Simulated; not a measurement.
# GaSc4S8, PBE: a self-consistent calculation at fixed positions

Program: an electronic-structure code (development build), plane waves with its own PAW datasets. The cell is disordered. It was generated, and needn't be a real material.

## Input

Lengths are in Å, energies in eV and positions fractional. Keys for the starting density, mixing and convergence are left out.

```yaml
crystal:
  lattice:
    - [5.87538, 0.151946, -0.453071]
    - [0.543982, 7.502923, 0.414372]
    - [1.433192, 0.405263, 5.926359]
  atoms:
    - { symbol: Ga, position: [0.21545, 0.037401, 0.022598] }
    - { symbol: Sc, position: [0.78656, 0.890704, 0.78455] }
    - { symbol: Sc, position: [0.052209, 0.262496, 0.632514] }
    - { symbol: Sc, position: [0.738784, 0.12462, 0.298722] }
    - { symbol: Sc, position: [0.311115, 0.680013, 0.856452] }
    - { symbol: S, position: [0.957814, 0.789231, 0.198552] }
    - { symbol: S, position: [0.760851, 0.510348, 0.882723] }
    - { symbol: S, position: [0.538275, 0.426182, 0.546324] }
    - { symbol: S, position: [0.326826, 0.955583, 0.485822] }
    - { symbol: S, position: [0.269622, 0.375395, 0.190187] }
    - { symbol: S, position: [0.542266, 0.243299, 0.903093] }
    - { symbol: S, position: [0.205708, 0.610215, 0.437125] }
    - { symbol: S, position: [0.864784, 0.481832, 0.255924] }
kpoints:
  mp_grid: { grid: [3, 3, 3], shift: [0.0, 0.5, 0.5] }
magnetization:
  spin_polarized: false
scf:
  occupations: { method: fermi_dirac }
  lower_state_search: "off"
hamiltonian:
  pseudopotentials: { kind: paw }
  xc: pbe
basis:
  ecutwfc: 420
```

## Result

- Free energy: -19545.5456 eV per cell, -1503.5035 eV per atom (its zero depends on the PAW datasets)
- Energy extrapolated to zero smearing: -19545.3734 eV per cell
- Valence electrons: 105
- k-points at the start of the run: 14
- Spin: not polarised

Electrons near each atom are the smooth valence density's integral over a sphere (radii in Å: Ga 1.40, Sc 1.40, S 1.32). The spheres may overlap, only waves up to 11 Å⁻¹ are summed, and the values aren't ionic charges.

| Atom | Electrons |
|---|---|
| Ga 1 | 11.90 |
| Sc 2 | 9.31 |
| Sc 3 | 9.36 |
| Sc 4 | 9.35 |
| Sc 5 | 9.35 |
| S 6 | 5.36 |
| S 7 | 5.28 |
| S 8 | 5.28 |
| S 9 | 5.17 |
| S 10 | 5.30 |
| S 11 | 5.34 |
| S 12 | 5.29 |
| S 13 | 5.32 |

Long-wave Fourier components of the smooth valence density, as its integral over the cell times exp(-iG·r), in electrons:

| h k l | d, Å | Re | Im |
|---|---|---|---|
| 0 1 0 | 7.444 | 5.07 | -6.07 |
| 0 0 1 | 5.985 | 6.92 | 3.74 |
| 1 0 0 | 5.802 | 6.41 | -6.31 |
| 0 1 1 | 4.974 | 0.98 | 4.96 |
| 1 1 0 | 4.748 | 6.96 | 0.21 |
| 1 0 1 | 4.519 | -0.40 | -9.12 |
| 1 -1 0 | 4.422 | -0.71 | -0.61 |
| 0 1 -1 | 4.406 | 13.4 | 6.75 |
| 1 1 1 | 4.149 | 6.56 | -2.32 |
| 1 0 -1 | 3.884 | -2.75 | -1.81 |
| 0 2 0 | 3.722 | 4.58 | -2.92 |
| 1 -1 1 | 3.629 | -1.87 | -5.83 |
| 1 -1 -1 | 3.489 | 14.1 | -20.1 |
| 1 1 -1 | 3.401 | -5.60 | -3.49 |

This state isn't known to be the ground state.
